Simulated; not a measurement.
# In2Ag4Tm2, PBEsol +U: a self-consistent calculation at fixed positions

Program: an electronic-structure code (development build), plane waves with its own PAW datasets. The cell is strained, with displaced atoms. It was generated, and needn't be a real material.

## Input

Lengths are in Å, energies in eV and positions fractional. Keys for the starting density, mixing and convergence are left out.

```yaml
crystal:
  lattice:
    - [-3.438311, 7.307412, 3.54538]
    - [3.436148, 0.003043, 3.537132]
    - [3.272757, 3.487712, 0.166434]
  atoms:
    - { symbol: In, position: [0.99034, 0.050063, 0.982362] }
    - { symbol: In, position: [0.490833, 0.464755, 0.037923] }
    - { symbol: Ag, position: [0.115562, 0.316986, 0.316962] }
    - { symbol: Ag, position: [0.641836, 0.91327, 0.285824] }
    - { symbol: Ag, position: [0.394837, 0.105579, 0.700211] }
    - { symbol: Ag, position: [0.860525, 0.57999, 0.791093] }
    - { symbol: Tm, position: [0.272985, 0.784888, 0.492463] }
    - { symbol: Tm, position: [0.774723, 0.307737, 0.462424] }
kpoints:
  mp_grid: { grid: [3, 4, 5], shift: [0.5, 0.0, 0.5] }
magnetization:
  spin_polarized: false
scf:
  occupations: { method: cold, width: 0.1841 }
hamiltonian:
  pseudopotentials: { kind: paw }
  xc: pbesol
  hubbard:
    projectors: atomic
    sites: [{ species: Tm, l: f, u: 6.05, j: 0.56 }]
basis:
  ecutwfc: 420
```

## Result

- Free energy: -66726.9418 eV per cell, -8340.8677 eV per atom (its zero depends on the PAW datasets)
- Energy extrapolated to zero smearing: -66726.9123 eV per cell
- Valence electrons: 148
- k-points at the start of the run: 31
- Spin: not polarised

Electrons near each atom are the smooth valence density's integral over a sphere (radii in Å: In 1.40, Ag 1.40, Tm 1.40). The spheres may overlap, only waves up to 11 Å⁻¹ are summed, and the values aren't ionic charges.

| Atom | Electrons |
|---|---|
| In 1 | 11.62 |
| In 2 | 11.59 |
| Ag 3 | 18.20 |
| Ag 4 | 18.17 |
| Ag 5 | 18.24 |
| Ag 6 | 18.21 |
| Tm 7 | 20.97 |
| Tm 8 | 21.06 |

Eigenvalues of the Hubbard occupation matrices (for one spin):

- Tm 7 4f: 0.40 0.99 1.00 1.00 1.00 1.00 1.00
- Tm 8 4f: 0.39 0.99 1.00 1.00 1.00 1.00 1.00

Long-wave Fourier components of the smooth valence density, as its integral over the cell times exp(-iG·r), in electrons:

| h k l | d, Å | Re | Im |
|---|---|---|---|
| 1 0 0 | 8.097 | -0.31 | 4.80 |
| 0 1 0 | 4.182 | 2.69 | -12.4 |
| 1 0 1 | 4.126 | 6.84 | 7.55 |
| 0 1 1 | 4.091 | -11.6 | -1.46 |
| 1 -1 0 | 4.055 | -22.0 | -3.31 |
| 1 1 1 | 4.053 | -1.70 | 8.24 |
| 2 0 0 | 4.049 | -16.5 | 12.7 |
| 0 0 1 | 3.801 | -27.2 | -5.71 |
| 2 0 1 | 3.563 | -3.27 | 5.84 |
| 1 1 0 | 3.450 | -5.33 | -20.3 |
| 1 -1 -1 | 3.349 | -1.55 | 2.71 |
| 2 1 1 | 3.288 | -3.95 | 7.20 |
| 2 -1 0 | 3.245 | 6.62 | 3.25 |
| 1 0 -1 | 3.012 | 0.44 | 7.01 |

This state isn't known to be the ground state.
